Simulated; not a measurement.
# Li4B2O6, a composed functional: a self-consistent calculation at fixed positions

Program: an electronic-structure code (development build), plane waves with its own PAW datasets. The cell is a known structure type with other elements put in, at an estimated volume. It was generated, and needn't be a real material.

## Input

Lengths are in Å, energies in eV and positions fractional. Keys for the starting density, mixing and convergence are left out.

```yaml
crystal:
  lattice:
    - [0.0, 5.211592, 0.0]
    - [4.529765, -2.605796, 0.0]
    - [0.0, 0.0, -4.483474]
  atoms:
    - { symbol: Li, position: [0.5186, 0.3474, 0.0024] }
    - { symbol: Li, position: [0.4814, 0.6526, 0.5024] }
    - { symbol: Li, position: [0.1712, 0.6526, 0.0024] }
    - { symbol: Li, position: [0.8288, 0.3474, 0.5024] }
    - { symbol: B, position: [0.1703, 0.0, 0.5088] }
    - { symbol: B, position: [0.8297, 0.0, 0.0088] }
    - { symbol: O, position: [0.4523, 0.2892, 0.5892] }
    - { symbol: O, position: [0.5477, 0.7108, 0.0892] }
    - { symbol: O, position: [0.1631, 0.7108, 0.5892] }
    - { symbol: O, position: [0.8369, 0.2892, 0.0892] }
    - { symbol: O, position: [0.1143, 0.0, 0.1539] }
    - { symbol: O, position: [0.8857, 0.0, 0.6539] }
kpoints:
  mp_grid: { grid: [4, 4, 4], shift: [0.0, 0.0, 0.0] }
magnetization:
  spin_polarized: false
scf:
  occupations: { method: gaussian, width: 0.1855 }
  lower_state_search: "off"
hamiltonian:
  pseudopotentials: { kind: paw }
  xc: { exchange: slater, correlation: lda }
basis:
  ecutwfc: 420
```

## Result

- Free energy: -4445.3793 eV per cell, -370.4483 eV per atom (its zero depends on the PAW datasets)
- Energy extrapolated to zero smearing: -4445.2947 eV per cell
- Valence electrons: 54
- k-points at the start of the run: 21
- Spin: not polarised

Electrons near each atom are the smooth valence density's integral over a sphere (radii in Å: Li 1.40, B 1.15, O 0.95). The spheres may overlap, only waves up to 11 Å⁻¹ are summed, and the values aren't ionic charges.

| Atom | Electrons |
|---|---|
| Li 1 | 3.97 |
| Li 2 | 3.97 |
| Li 3 | 3.97 |
| Li 4 | 3.97 |
| B 5 | 3.92 |
| B 6 | 3.92 |
| O 7 | 5.67 |
| O 8 | 5.67 |
| O 9 | 5.67 |
| O 10 | 5.67 |
| O 11 | 5.68 |
| O 12 | 5.68 |

Long-wave Fourier components of the smooth valence density, as its integral over the cell times exp(-iG·r), in electrons:

| h k l | d, Å | Re | Im |
|---|---|---|---|
| 0 1 0 | 4.530 | 3.84 | 0.00 |
| 1 0 0 | 4.518 | 2.70 | 0.00 |
| 1 -1 0 | 4.518 | 2.70 | 0.00 |
| 1 0 1 | 3.182 | 0.79 | 4.76 |
| 1 0 -1 | 3.182 | -0.79 | 4.76 |
| 1 -1 1 | 3.182 | 0.79 | 4.76 |
| 1 -1 -1 | 3.182 | -0.79 | 4.76 |
| 1 1 0 | 2.613 | 16.1 | 0.00 |
| 1 -2 0 | 2.613 | 16.1 | 0.00 |
| 2 -1 0 | 2.606 | -14.6 | 0.00 |
| 0 2 0 | 2.265 | -6.34 | 0.00 |
| 2 0 0 | 2.259 | 4.21 | 0.00 |
| 2 -2 0 | 2.259 | 4.21 | 0.00 |
| 1 1 1 | 2.257 | -10.0 | -6.37 |

This state isn't known to be the ground state.
